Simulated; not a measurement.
# NbCl6Bi2, r2SCAN: a self-consistent calculation at fixed positions

Program: an electronic-structure code (development build), plane waves with its own PAW datasets. The cell is a known structure type with other elements put in, at an estimated volume. It was generated, and needn't be a real material.

## Input

Lengths are in Å, energies in eV and positions fractional. Keys for the starting density, mixing and convergence are left out.

```yaml
crystal:
  lattice:
    - [0.0, 4.877435, 4.877435]
    - [4.877435, 0.0, 4.877435]
    - [4.877435, 4.877435, 0.0]
  atoms:
    - { symbol: Nb, position: [0.0, 0.0, 0.0] }
    - { symbol: Cl, position: [0.7601, 0.2399, 0.7601] }
    - { symbol: Cl, position: [0.7601, 0.2399, 0.2399] }
    - { symbol: Cl, position: [0.2399, 0.7601, 0.2399] }
    - { symbol: Cl, position: [0.2399, 0.7601, 0.7601] }
    - { symbol: Cl, position: [0.7601, 0.7601, 0.2399] }
    - { symbol: Cl, position: [0.2399, 0.2399, 0.7601] }
    - { symbol: Bi, position: [0.75, 0.75, 0.75] }
    - { symbol: Bi, position: [0.25, 0.25, 0.25] }
kpoints:
  mp_grid: { grid: [3, 3, 3], shift: [0.0, 0.0, 0.0] }
magnetization:
  spin_polarized: false
scf:
  occupations: { method: fermi_dirac, width: 0.1374 }
  lower_state_search: "off"
hamiltonian:
  pseudopotentials: { kind: paw }
  xc: r2scan
basis:
  ecutwfc: 500
```

## Result

- Free energy: -35893.2800 eV per cell, -3988.1422 eV per atom (its zero depends on the PAW datasets)
- Energy extrapolated to zero smearing: -35892.9754 eV per cell
- Valence electrons: 85
- k-points at the start of the run: 4
- Spin: not polarised

Electrons near each atom are the smooth valence density's integral over a sphere (radii in Å: Nb 1.40, Cl 1.28, Bi 1.40). The spheres may overlap, only waves up to 11 Å⁻¹ are summed, and the values aren't ionic charges.

| Atom | Electrons |
|---|---|
| Nb 1 | 11.59 |
| Cl 2 | 6.26 |
| Cl 3 | 6.26 |
| Cl 4 | 6.26 |
| Cl 5 | 6.26 |
| Cl 6 | 6.26 |
| Cl 7 | 6.26 |
| Bi 8 | 12.53 |
| Bi 9 | 12.53 |

Long-wave Fourier components of the smooth valence density, as its integral over the cell times exp(-iG·r), in electrons:

| h k l | d, Å | Re | Im |
|---|---|---|---|
| 0 0 1 | 5.632 | 12.6 | 0.00 |
| 0 1 0 | 5.632 | 12.6 | 0.00 |
| 1 0 0 | 5.632 | 12.6 | 0.00 |
| 1 1 1 | 5.632 | 12.6 | 0.00 |
| 0 1 1 | 4.877 | -1.93 | 0.00 |
| 1 0 1 | 4.877 | -1.93 | 0.00 |
| 1 1 0 | 4.877 | -1.93 | 0.00 |
| 0 1 -1 | 3.449 | 17.3 | 0.00 |
| 1 0 -1 | 3.449 | 17.3 | 0.00 |
| 1 1 2 | 3.449 | 17.3 | 0.00 |
| 1 2 1 | 3.449 | 17.3 | 0.00 |
| 1 -1 0 | 3.449 | 17.3 | 0.00 |
| 2 1 1 | 3.449 | 17.3 | 0.00 |
| 0 1 2 | 2.941 | 6.10 | 0.00 |

This state isn't known to be the ground state.
